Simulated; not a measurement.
# Se4Ca4As4, r2SCAN: a self-consistent calculation at fixed positions

Program: an electronic-structure code (development build), plane waves with its own PAW datasets. The cell is a known structure type with other elements put in, at an estimated volume. It was generated, and needn't be a real material.

## Input

Lengths are in Å, energies in eV and positions fractional. Keys for the starting density, mixing and convergence are left out.

```yaml
crystal:
  lattice:
    - [8.21468, 0.0, 0.0]
    - [0.0, 3.893121, 0.0]
    - [-0.613141, 0.0, 9.063853]
  atoms:
    - { symbol: Se, position: [0.097, 0.0389, 0.1814] }
    - { symbol: Se, position: [0.403, 0.5389, 0.3186] }
    - { symbol: Se, position: [0.903, 0.9611, 0.8186] }
    - { symbol: Se, position: [0.597, 0.4611, 0.6814] }
    - { symbol: Ca, position: [0.2758, 0.4894, 0.9181] }
    - { symbol: Ca, position: [0.2242, 0.9894, 0.5819] }
    - { symbol: Ca, position: [0.7242, 0.5106, 0.0819] }
    - { symbol: Ca, position: [0.7758, 0.0106, 0.4181] }
    - { symbol: As, position: [0.3579, 0.1378, 0.1392] }
    - { symbol: As, position: [0.1421, 0.6378, 0.3608] }
    - { symbol: As, position: [0.6421, 0.8622, 0.8608] }
    - { symbol: As, position: [0.8579, 0.3622, 0.6392] }
kpoints:
  mp_grid: { grid: [3, 5, 2], shift: [0.0, 0.0, 0.0] }
magnetization:
  spin_polarized: false
scf:
  occupations: { method: cold, width: 0.05 }
  lower_state_search: "off"
hamiltonian:
  pseudopotentials: { kind: paw }
  xc: r2scan
basis:
  ecutwfc: 500
```

## Result

- Free energy: -48655.5737 eV per cell, -4054.6311 eV per atom (its zero depends on the PAW datasets)
- Energy extrapolated to zero smearing: -48655.5731 eV per cell
- Valence electrons: 164
- k-points at the start of the run: 12
- Spin: not polarised

Electrons near each atom are the smooth valence density's integral over a sphere (radii in Å: Se 1.40, Ca 1.40, As 1.40). The spheres may overlap, only waves up to 11 Å⁻¹ are summed, and the values aren't ionic charges.

| Atom | Electrons |
|---|---|
| Se 1 | 15.32 |
| Se 2 | 15.32 |
| Se 3 | 15.32 |
| Se 4 | 15.32 |
| Ca 5 | 8.52 |
| Ca 6 | 8.52 |
| Ca 7 | 8.52 |
| Ca 8 | 8.52 |
| As 9 | 14.54 |
| As 10 | 14.54 |
| As 11 | 14.54 |
| As 12 | 14.54 |

Long-wave Fourier components of the smooth valence density, as its integral over the cell times exp(-iG·r), in electrons:

| h k l | d, Å | Re | Im |
|---|---|---|---|
| 1 0 -1 | 6.294 | 39.5 | 0.00 |
| 1 0 1 | 5.885 | -52.3 | 0.00 |
| 0 0 2 | 4.532 | -28.0 | 0.00 |
| 2 0 0 | 4.098 | -18.7 | 0.00 |
| 0 1 1 | 3.577 | 16.2 | 0.00 |
| 0 1 -1 | 3.577 | 16.2 | 0.00 |
| 1 1 0 | 3.517 | 24.0 | 0.00 |
| 1 -1 0 | 3.517 | 24.0 | 0.00 |
| 1 1 -1 | 3.311 | -27.7 | 0.00 |
| 1 -1 -1 | 3.311 | 27.7 | 0.00 |
| 1 1 1 | 3.247 | -13.2 | 0.00 |
| 1 -1 1 | 3.247 | 13.2 | 0.00 |
| 2 0 -2 | 3.147 | -21.8 | 0.00 |
| 0 1 2 | 2.953 | -36.6 | 0.00 |

This state isn't known to be the ground state.
